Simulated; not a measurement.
# TiSb2, PBE with spin-orbit coupling: a self-consistent calculation at fixed positions

Program: an electronic-structure code (development build), plane waves with its own PAW datasets. The cell is a known structure type with other elements put in, at an estimated volume. It was generated, and needn't be a real material.

## Input

Lengths are in Å, energies in eV and positions fractional. Keys for the starting density, mixing and convergence are left out.

```yaml
crystal:
  lattice:
    - [4.319497, 0.0, 0.0]
    - [-2.159748, 3.740799, 0.0]
    - [0.0, 0.0, 4.231532]
  atoms:
    - { symbol: Ti, position: [0.0, 0.0, 0.0] }
    - { symbol: Sb, position: [0.3333, 0.6667, 0.5] }
    - { symbol: Sb, position: [0.6666, 0.3333, 0.5] }
kpoints:
  mp_grid: { grid: [5, 5, 4], shift: [0.0, 0.0, 0.5] }
magnetization:
  noncollinear: true
  spin_orbit: true
scf:
  occupations: { method: fermi_dirac }
hamiltonian:
  pseudopotentials: { kind: paw_fr }
  xc: pbe
basis:
  ecutwfc: 420
```

## Result

- Free energy: -15468.9203 eV per cell, -5156.3068 eV per atom (its zero depends on the PAW datasets)
- Energy extrapolated to zero smearing: -15468.8329 eV per cell
- Valence electrons: 42
- k-points at the start of the run: 18
- Spin: spinor wavefunctions, with every site's spin moment under 0.01 μB

Electrons near each atom are the smooth valence density's integral over a sphere (radii in Å: Ti 1.40, Sb 1.40). The spheres may overlap, only waves up to 11 Å⁻¹ are summed, and the values aren't ionic charges.

| Atom | Electrons |
|---|---|
| Ti 1 | 10.56 |
| Sb 2 | 13.58 |
| Sb 3 | 13.58 |

Long-wave Fourier components of the smooth valence density, as its integral over the cell times exp(-iG·r), in electrons:

| h k l | d, Å | Re | Im |
|---|---|---|---|
| 0 0 1 | 4.231 | -13.3 | 0.00 |
| 0 1 0 | 3.741 | -1.97 | 0.00 |
| 1 0 0 | 3.741 | -1.98 | 0.00 |
| 1 -1 0 | 3.741 | -1.98 | 0.00 |
| 0 1 1 | 2.803 | 15.2 | 0.00 |
| 0 1 -1 | 2.803 | 15.2 | 0.00 |
| 1 0 1 | 2.803 | 15.2 | 0.00 |
| 1 0 -1 | 2.803 | 15.2 | 0.00 |
| 1 -1 1 | 2.803 | 15.2 | 0.00 |
| 1 -1 -1 | 2.803 | 15.2 | 0.00 |
| 1 1 0 | 2.160 | 18.2 | 0.00 |
| 1 -2 0 | 2.160 | 18.2 | 0.00 |
| 2 -1 0 | 2.160 | 18.2 | 0.01 |
| 0 0 2 | 2.116 | 17.7 | 0.00 |

A later search on this cell and these settings reached a state 27 meV per atom lower, so the state above isn't the ground state.
